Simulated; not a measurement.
# Ti4O6, r2SCAN: a self-consistent calculation at fixed positions

Program: an electronic-structure code (development build), plane waves with its own PAW datasets. The cell is strained, with displaced atoms. It was generated, and needn't be a real material.

## Input

Lengths are in Å, energies in eV and positions fractional. Keys for the starting density, mixing and convergence are left out.

```yaml
crystal:
  lattice:
    - [5.39321921, 0.00198582, 0.00457087]
    - [2.95242979, 4.52436137, -0.00220579]
    - [2.95493419, 1.59629392, 4.21986533]
  atoms:
    - { symbol: Ti, position: [0.10670743, 0.09514337, 0.08539076], spin: 1.0 }
    - { symbol: Ti, position: [0.38891468, 0.39416883, 0.41015834], spin: -1.0 }
    - { symbol: Ti, position: [0.89969725, 0.89834349, 0.89025536], spin: 1.0 }
    - { symbol: Ti, position: [0.59865427, 0.6037316, 0.59695128], spin: -1.0 }
    - { symbol: O, position: [0.70303795, 0.8006706, 0.23946029] }
    - { symbol: O, position: [0.26088696, 0.68572963, 0.80191483] }
    - { symbol: O, position: [0.80408043, 0.23293862, 0.71047279] }
    - { symbol: O, position: [0.30088582, 0.19285928, 0.75227624] }
    - { symbol: O, position: [0.75117759, 0.29741717, 0.20700276] }
    - { symbol: O, position: [0.19054048, 0.75622325, 0.29946706] }
kpoints:
  mp_grid: { grid: [4, 4, 4], shift: [0.5, 0.0, 0.5] }
magnetization:
  spin_polarized: true
scf:
  occupations: { method: cold, width: 0.0155 }
hamiltonian:
  pseudopotentials: { kind: paw }
  xc: r2scan
basis:
  ecutwfc: 500
```

## Result

- Free energy: -13411.8127 eV per cell, -1341.1813 eV per atom (its zero depends on the PAW datasets)
- Energy extrapolated to zero smearing: -13411.8127 eV per cell
- Valence electrons: 84
- k-points at the start of the run: 32
- Spin: collinear
- Total spin moment of the cell: about 0.0 μB

Electrons near each atom are the smooth valence density's integral over a sphere (radii in Å: Ti 1.40, O 0.95). The spheres may overlap, only waves up to 11 Å⁻¹ are summed, and the values aren't ionic charges. The spin moments are the program's own, from other spheres that don't overlap.

| Atom | Electrons | Spin moment, μB |
|---|---|---|
| Ti 1 | 16.13 | 0.06 |
| Ti 2 | 15.42 | -0.07 |
| Ti 3 | 15.99 | -0.05 |
| Ti 4 | 15.42 | 0.07 |
| O 5 | 6.42 | 0.00 |
| O 6 | 6.45 | 0.00 |
| O 7 | 6.47 | 0.00 |
| O 8 | 6.65 | 0.00 |
| O 9 | 6.31 | 0.00 |
| O 10 | 6.41 | 0.00 |

Long-wave Fourier components of the smooth valence density, as its integral over the cell times exp(-iG·r), in electrons:

| h k l | d, Å | Re | Im |
|---|---|---|---|
| 1 1 1 | 4.510 | 0.09 | -0.29 |
| 0 1 0 | 4.232 | 1.11 | 0.13 |
| 1 0 0 | 4.220 | 0.29 | -0.69 |
| 0 0 1 | 4.219 | 0.34 | 1.42 |
| 1 0 1 | 3.718 | 19.6 | 0.01 |
| 0 1 1 | 3.714 | 20.1 | 0.69 |
| 1 1 0 | 3.713 | 18.6 | 0.75 |
| 1 2 1 | 2.695 | -29.3 | -1.68 |
| 2 1 1 | 2.690 | -29.6 | -2.22 |
| 1 1 2 | 2.690 | -29.0 | -0.69 |
| 1 -1 0 | 2.570 | 17.8 | 0.50 |
| 0 1 -1 | 2.569 | 17.0 | -0.30 |
| 1 0 -1 | 2.562 | 16.8 | 0.25 |
| 1 2 2 | 2.312 | 0.27 | -1.81 |

This state isn't known to be the ground state.
